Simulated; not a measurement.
# Ni2Au, HSE06: a self-consistent calculation at fixed positions

Program: an electronic-structure code (development build), plane waves with its own PAW datasets. The cell is a known structure type with other elements put in, at an estimated volume. It was generated, and needn't be a real material.

## Input

Lengths are in Å, energies in eV and positions fractional. Keys for the starting density, mixing and convergence are left out.

```yaml
crystal:
  lattice:
    - [0.0, 3.205094, 0.0]
    - [3.205094, 0.0, 0.0]
    - [1.602547, 1.602547, -4.111824]
  atoms:
    - { symbol: Ni, position: [0.333, 0.333, 0.334], spin: 2.0 }
    - { symbol: Ni, position: [0.667, 0.667, 0.666], spin: 2.0 }
    - { symbol: Au, position: [0.0, 0.0, 0.0] }
kpoints:
  mp_grid: { grid: [6, 6, 5], shift: [0, 0, 0] }
magnetization:
  spin_polarized: true
scf:
  occupations: { method: fermi_dirac, width: 0.0457 }
hamiltonian:
  pseudopotentials: { kind: paw }
  xc: hse06
basis:
  ecutwfc: 420
```

## Result

- Free energy: -24827.8098 eV per cell, -8275.9366 eV per atom (its zero depends on the PAW datasets)
- Energy extrapolated to zero smearing: -24827.8083 eV per cell
- Valence electrons: 55
- k-points at the start of the run: 55
- Spin: collinear
- Total spin moment of the cell: about 1.9 μB

Electrons near each atom are the smooth valence density's integral over a sphere (radii in Å: Ni 1.38, Au 1.40). The spheres may overlap, only waves up to 11 Å⁻¹ are summed, and the values aren't ionic charges. The spin moments are the program's own, from other spheres that don't overlap.

| Atom | Electrons | Spin moment, μB |
|---|---|---|
| Ni 1 | 17.54 | 0.96 |
| Ni 2 | 17.54 | 0.97 |
| Au 3 | 18.07 | 0.02 |

Long-wave Fourier components of the smooth valence density, as its integral over the cell times exp(-iG·r), in electrons:

| h k l | d, Å | Re | Im |
|---|---|---|---|
| 0 0 1 | 4.112 | -0.93 | 0.00 |
| 0 1 0 | 2.986 | -1.84 | 0.00 |
| 1 0 0 | 2.986 | -1.84 | 0.00 |
| 0 1 1 | 2.986 | -1.84 | 0.00 |
| 1 0 1 | 2.986 | -1.84 | 0.00 |
| 1 1 1 | 2.266 | 31.6 | 0.00 |
| 1 -1 0 | 2.266 | 31.6 | 0.00 |
| 0 1 -1 | 2.083 | 29.3 | 0.00 |
| 1 0 -1 | 2.083 | 29.3 | 0.00 |
| 0 1 2 | 2.083 | 29.3 | 0.00 |
| 1 0 2 | 2.083 | 29.3 | 0.00 |
| 0 0 2 | 2.056 | -3.31 | 0.00 |
| 1 1 0 | 1.985 | -3.57 | 0.13 |
| 1 1 2 | 1.985 | -3.56 | -0.11 |

This state isn't known to be the ground state.
